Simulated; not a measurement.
# ZrCl, a composed functional: a self-consistent calculation at fixed positions

Program: an electronic-structure code (development build), plane waves with its own PAW datasets. The system is an isolated atom, molecule or cluster in a periodic box.

## Input

Lengths are in Å, energies in eV and positions fractional. Keys for the starting density, mixing and convergence are left out.

```yaml
crystal:
  lattice:
    - [11.365027, 0.0, 0.0]
    - [0.0, 10.348799, 0.0]
    - [0.0, 0.0, 13.72317]
  atoms:
    - { symbol: Zr, position: [0.924397, 0.943435, 0.004476] }
    - { symbol: Cl, position: [0.135277, 0.113077, 0.174749] }
kpoints:
  mp_grid: { grid: [1, 1, 1], shift: [0.0, 0.0, 0.0] }
magnetization:
  spin_polarized: false
scf:
  occupations: { method: gaussian, width: 0.0243 }
  lower_state_search: "off"
hamiltonian:
  pseudopotentials: { kind: paw }
  xc: { exchange: r2scan, correlation: pbe }
basis:
  ecutwfc: 500
```

## Result

- Free energy: -5271.2605 eV per cell, -2635.6303 eV per atom (its zero depends on the PAW datasets)
- Energy extrapolated to zero smearing: -5271.2537 eV per cell
- Valence electrons: 19
- k-points at the start of the run: 1
- Spin: not polarised

Electrons near each atom are the smooth valence density's integral over a sphere (radii in Å: Zr 1.40, Cl 1.28). The spheres may overlap, only waves up to 11 Å⁻¹ are summed, and the values aren't ionic charges.

| Atom | Electrons |
|---|---|
| Zr 1 | 9.67 |
| Cl 2 | 6.10 |

Long-wave Fourier components of the smooth valence density, as its integral over the cell times exp(-iG·r), in electrons:

| h k l | d, Å | Re | Im |
|---|---|---|---|
| 0 0 1 | 13.723 | 14.3 | -6.86 |
| 1 0 0 | 11.365 | 14.4 | -0.54 |
| 0 1 0 | 10.349 | 15.3 | -1.00 |
| 1 0 1 | 8.753 | 6.96 | -2.03 |
| 1 0 -1 | 8.753 | 15.7 | 6.61 |
| 0 1 1 | 8.263 | 8.19 | -3.45 |
| 0 1 -1 | 8.263 | 15.7 | 6.34 |
| 1 1 0 | 7.652 | 7.03 | 0.68 |
| 1 -1 0 | 7.652 | 16.5 | 0.25 |
| 0 0 2 | 6.862 | 5.97 | -5.93 |
| 1 1 1 | 6.683 | 1.25 | 4.02 |
| 1 1 -1 | 6.683 | 12.1 | 4.36 |
| 1 -1 1 | 6.683 | 11.7 | -5.26 |
| 1 -1 -1 | 6.683 | 13.2 | 6.71 |

This state isn't known to be the ground state.
